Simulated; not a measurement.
# Pd4Sn4, PBE: a self-consistent calculation at fixed positions

Program: an electronic-structure code (development build), plane waves with its own PAW datasets. The cell is strained, with displaced atoms. It was generated, and needn't be a real material.

## Input

Lengths are in Å, energies in eV and positions fractional. Keys for the starting density, mixing and convergence are left out.

```yaml
crystal:
  lattice:
    - [6.921811, 3.814679, -0.001524]
    - [-2.321816, 3.839873, 0.009437]
    - [-0.007044, 0.009939, 5.50739]
  atoms:
    - { symbol: Pd, position: [0.988679, 0.982957, 0.024218] }
    - { symbol: Pd, position: [0.509032, 0.498071, 0.984436] }
    - { symbol: Pd, position: [0.98938, 0.023842, 0.494886] }
    - { symbol: Pd, position: [0.474933, 0.494928, 0.493331] }
    - { symbol: Sn, position: [0.169039, 0.538612, 0.24728] }
    - { symbol: Sn, position: [0.657503, 0.986081, 0.269996] }
    - { symbol: Sn, position: [0.322326, 0.015675, 0.753977] }
    - { symbol: Sn, position: [0.861186, 0.509591, 0.757123] }
kpoints:
  mp_grid: { grid: [3, 4, 3], shift: [0.0, 0.5, 0.5] }
magnetization:
  spin_polarized: false
scf:
  occupations: { method: fermi_dirac }
  lower_state_search: "off"
hamiltonian:
  pseudopotentials: { kind: paw }
  xc: pbe
basis:
  ecutwfc: 420
```

## Result

- Free energy: -51990.6160 eV per cell, -6498.8270 eV per atom (its zero depends on the PAW datasets)
- Energy extrapolated to zero smearing: -51990.5396 eV per cell
- Valence electrons: 128
- k-points at the start of the run: 18
- Spin: not polarised

Electrons near each atom are the smooth valence density's integral over a sphere (radii in Å: Pd 1.40, Sn 1.40). The spheres may overlap, only waves up to 11 Å⁻¹ are summed, and the values aren't ionic charges.

| Atom | Electrons |
|---|---|
| Pd 1 | 17.25 |
| Pd 2 | 17.15 |
| Pd 3 | 17.23 |
| Pd 4 | 17.20 |
| Sn 5 | 12.08 |
| Sn 6 | 12.06 |
| Sn 7 | 12.06 |
| Sn 8 | 12.08 |

Long-wave Fourier components of the smooth valence density, as its integral over the cell times exp(-iG·r), in electrons:

| h k l | d, Å | Re | Im |
|---|---|---|---|
| 1 0 0 | 7.897 | 1.95 | -1.52 |
| 0 0 1 | 5.507 | -0.68 | -1.94 |
| 1 0 -1 | 4.518 | -0.22 | 2.80 |
| 1 0 1 | 4.517 | 1.68 | 1.30 |
| 0 1 0 | 4.484 | -0.01 | 1.79 |
| 1 -1 0 | 3.968 | 34.3 | 1.99 |
| 2 0 0 | 3.949 | 37.5 | 6.62 |
| 1 1 0 | 3.833 | 33.8 | 4.96 |
| 0 1 1 | 3.484 | 1.97 | 0.29 |
| 0 1 -1 | 3.470 | -4.94 | 6.74 |
| 1 -1 -1 | 3.225 | -28.5 | -7.09 |
| 1 -1 1 | 3.213 | 29.0 | -6.61 |
| 2 0 -1 | 3.209 | 30.1 | -3.31 |
| 2 0 1 | 3.209 | -29.1 | -4.11 |

This state isn't known to be the ground state.
